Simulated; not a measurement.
# Te2Zr6Pt, PBE: a self-consistent calculation at fixed positions

Program: an electronic-structure code (development build), plane waves with its own PAW datasets. The cell is a known structure type with other elements put in, then strained and with its atoms displaced. It was generated, and needn't be a real material.

## Input

Lengths are in Å, energies in eV and positions fractional. Keys for the starting density, mixing and convergence are left out.

```yaml
crystal:
  lattice:
    - [7.858827, -0.001053, 0.051743]
    - [-3.930326, 6.981815, 0.040844]
    - [0.024206, 0.036038, 3.725716]
  atoms:
    - { symbol: Te, position: [0.333073, 0.681403, 0.493197] }
    - { symbol: Te, position: [0.64462, 0.291357, 0.495522] }
    - { symbol: Zr, position: [0.619837, 0.027593, 0.000796] }
    - { symbol: Zr, position: [0.414669, 0.412887, 0.985797] }
    - { symbol: Zr, position: [0.004669, 0.593177, 0.991984] }
    - { symbol: Zr, position: [0.237914, 0.005655, 0.535324] }
    - { symbol: Zr, position: [0.769844, 0.758603, 0.442964] }
    - { symbol: Zr, position: [0.98892, 0.219779, 0.493595] }
    - { symbol: Pt, position: [0.993314, 0.003051, 0.961492] }
kpoints:
  mp_grid: { grid: [3, 3, 5], shift: [0.5, 0.0, 0.0] }
magnetization:
  spin_polarized: false
scf:
  occupations: { method: fermi_dirac }
  lower_state_search: "off"
hamiltonian:
  pseudopotentials: { kind: paw }
  xc: pbe
basis:
  ecutwfc: 420
```

## Result

- Free energy: -51590.8457 eV per cell, -5732.3162 eV per atom (its zero depends on the PAW datasets)
- Energy extrapolated to zero smearing: -51590.7446 eV per cell
- Valence electrons: 122
- k-points at the start of the run: 23
- Spin: not polarised

Electrons near each atom are the smooth valence density's integral over a sphere (radii in Å: Te 1.40, Zr 1.40, Pt 1.40). The spheres may overlap, only waves up to 11 Å⁻¹ are summed, and the values aren't ionic charges.

| Atom | Electrons |
|---|---|
| Te 1 | 14.22 |
| Te 2 | 14.35 |
| Zr 3 | 10.10 |
| Zr 4 | 9.90 |
| Zr 5 | 9.92 |
| Zr 6 | 10.18 |
| Zr 7 | 10.09 |
| Zr 8 | 10.23 |
| Pt 9 | 17.46 |

Long-wave Fourier components of the smooth valence density, as its integral over the cell times exp(-iG·r), in electrons:

| h k l | d, Å | Re | Im |
|---|---|---|---|
| 0 1 0 | 6.980 | 12.4 | -2.79 |
| 1 -1 0 | 6.849 | 5.07 | 0.61 |
| 1 0 0 | 6.847 | 6.77 | 1.73 |
| 1 -2 0 | 4.005 | 18.3 | 0.01 |
| 1 1 0 | 4.003 | 22.7 | 7.49 |
| 2 -1 0 | 3.929 | 18.7 | 1.23 |
| 0 0 1 | 3.725 | -8.92 | 2.06 |
| 0 2 0 | 3.490 | 2.11 | -8.30 |
| 2 -2 0 | 3.425 | 11.8 | 0.50 |
| 2 0 0 | 3.423 | 8.07 | 0.29 |
| 0 1 1 | 3.313 | 8.11 | 3.55 |
| 1 0 1 | 3.301 | 14.8 | 4.73 |
| 1 -1 1 | 3.275 | 12.9 | 2.31 |
| 1 -1 -1 | 3.270 | 9.50 | -0.56 |

This state isn't known to be the ground state.
